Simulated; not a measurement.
# CdZn3Tm2, r2SCAN +U: a self-consistent calculation at fixed positions

Program: an electronic-structure code (development build), plane waves with its own PAW datasets. The cell is a crystal's, with a point defect. It was generated, and needn't be a real material.

## Input

Lengths are in Å, energies in eV and positions fractional. Keys for the starting density, mixing and convergence are left out.

```yaml
crystal:
  lattice:
    - [-2.112585, 3.448694, 3.790658]
    - [4.345918, 0.032433, 0.040792]
    - [2.163426, 3.442803, -3.755603]
  symmetry: { detect: false, time_reversal: true }
  atoms:
    - { symbol: Cd, position: [0.204864, 0.186721, 0.87048] }
    - { symbol: Zn, position: [0.630543, 0.183818, 0.277449] }
    - { symbol: Zn, position: [0.795908, 0.850897, 0.136738] }
    - { symbol: Zn, position: [0.360815, 0.833251, 0.70741] }
    - { symbol: Tm, position: [0.826968, 0.56862, 0.715498] }
    - { symbol: Tm, position: [0.182108, 0.466714, 0.298488] }
kpoints:
  mp_grid: { grid: [4, 5, 4], shift: [0.5, 0.5, 0.0] }
magnetization:
  spin_polarized: false
scf:
  occupations: { method: fermi_dirac, width: 0.0618 }
hamiltonian:
  pseudopotentials: { kind: paw }
  xc: r2scan
  hubbard:
    projectors: all-electron-ortho-atomic
    sites: [{ species: Tm, l: f, u_eff: 4.67 }]
basis:
  ecutwfc: 500
```

## Result

- Free energy: -44087.4721 eV per cell, -7347.9120 eV per atom (its zero depends on the PAW datasets)
- Energy extrapolated to zero smearing: -44087.4052 eV per cell
- Valence electrons: 102
- k-points at the start of the run: 40
- Spin: not polarised

Electrons near each atom are the smooth valence density's integral over a sphere (radii in Å: Cd 1.40, Zn 1.40, Tm 1.40). The spheres may overlap, only waves up to 11 Å⁻¹ are summed, and the values aren't ionic charges.

| Atom | Electrons |
|---|---|
| Cd 1 | 19.17 |
| Zn 2 | 11.48 |
| Zn 3 | 11.52 |
| Zn 4 | 11.56 |
| Tm 5 | 20.91 |
| Tm 6 | 20.92 |

Eigenvalues of the Hubbard occupation matrices (for one spin):

- Tm 5 4f: 0.30 1.00 1.00 1.00 1.00 1.00 1.00
- Tm 6 4f: 0.30 1.00 1.00 1.00 1.00 1.00 1.00

Long-wave Fourier components of the smooth valence density, as its integral over the cell times exp(-iG·r), in electrons:

| h k l | d, Å | Re | Im |
|---|---|---|---|
| 1 0 0 | 5.126 | 11.3 | -7.36 |
| 0 0 1 | 5.075 | 3.96 | 4.78 |
| 0 1 0 | 3.801 | -13.2 | -3.29 |
| 1 0 -1 | 3.793 | 2.61 | -4.65 |
| 1 -1 -1 | 3.741 | -11.0 | -7.25 |
| 0 1 1 | 3.700 | 3.34 | -4.20 |
| 1 -1 0 | 3.651 | 1.10 | -0.40 |
| 1 0 1 | 3.445 | 4.24 | 0.67 |
| 1 1 0 | 2.677 | -28.8 | 1.21 |
| 0 1 -1 | 2.644 | 21.2 | -5.84 |
| 1 -1 -2 | 2.621 | 23.6 | -2.29 |
| 2 -1 -1 | 2.617 | -29.3 | -6.74 |
| 1 1 1 | 2.576 | 37.9 | -8.67 |
| 2 0 0 | 2.563 | -35.9 | -1.32 |

This state isn't known to be the ground state.
